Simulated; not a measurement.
# Ge2Ag2Ba, r2SCANh: a self-consistent calculation at fixed positions

Program: an electronic-structure code (development build), plane waves with its own PAW datasets. The cell matches entry 7209360 of the Crystallography Open Database, at 1.046 times its volume per atom.

## Input

Lengths are in Å, energies in eV and positions fractional. Keys for the starting density, mixing and convergence are left out.

```yaml
crystal:
  lattice:
    - [0.0, 4.649233, 0.0]
    - [4.649233, 0.0, 0.0]
    - [2.324616, 2.324616, -5.425797]
  atoms:
    - { symbol: Ge, position: [0.38, 0.38, 0.24] }
    - { symbol: Ge, position: [0.62, 0.62, 0.76] }
    - { symbol: Ag, position: [0.75, 0.25, 0.5] }
    - { symbol: Ag, position: [0.25, 0.75, 0.5] }
    - { symbol: Ba, position: [0.0, 0.0, 0.0] }
kpoints:
  mp_grid: { grid: [3, 3, 2], shift: [0, 0, 0] }
magnetization:
  spin_polarized: false
scf:
  occupations: { method: fermi_dirac, width: 0.0169 }
hamiltonian:
  pseudopotentials: { kind: paw }
  xc: r2scanh
basis:
  ecutwfc: 500
```

## Result

The hybrid ran on the mesh above. Its free energy and density were then corrected to a 4×4×4 mesh, by adding the change that an r2SCAN run showed between the two meshes.

- Free energy: -29778.6623 eV per cell, -5955.7325 eV per atom (its zero depends on the PAW datasets)
- Valence electrons: 76
- k-points at the start of the run: 8
- Spin: not polarised

Electrons near each atom are the smooth valence density's integral over a sphere (radii in Å: Ge 1.40, Ag 1.40, Ba 1.40). The spheres may overlap, only waves up to 11 Å⁻¹ are summed, and the values aren't ionic charges.

| Atom | Electrons |
|---|---|
| Ge 1 | 12.89 |
| Ge 2 | 12.89 |
| Ag 3 | 18.12 |
| Ag 4 | 18.12 |
| Ba 5 | 7.34 |

Long-wave Fourier components of the smooth valence density, as its integral over the cell times exp(-iG·r), in electrons:

| h k l | d, Å | Re | Im |
|---|---|---|---|
| 0 0 1 | 5.426 | -24.8 | 0.00 |
| 0 1 0 | 4.274 | -11.1 | 0.00 |
| 0 1 1 | 4.274 | -11.1 | 0.00 |
| 1 0 0 | 4.274 | -11.1 | 0.00 |
| 1 0 1 | 4.274 | -11.1 | 0.00 |
| 1 1 1 | 3.288 | -2.65 | 0.00 |
| 1 -1 0 | 3.288 | -2.67 | 0.00 |
| 0 1 2 | 2.855 | 15.0 | 0.00 |
| 0 1 -1 | 2.855 | 15.1 | 0.00 |
| 1 0 2 | 2.855 | 15.0 | 0.00 |
| 1 0 -1 | 2.855 | 15.1 | 0.00 |
| 1 1 0 | 2.812 | 28.2 | 0.00 |
| 1 1 2 | 2.812 | 28.2 | 0.00 |
| 1 -1 1 | 2.812 | 28.2 | 0.00 |

This state isn't known to be the ground state.
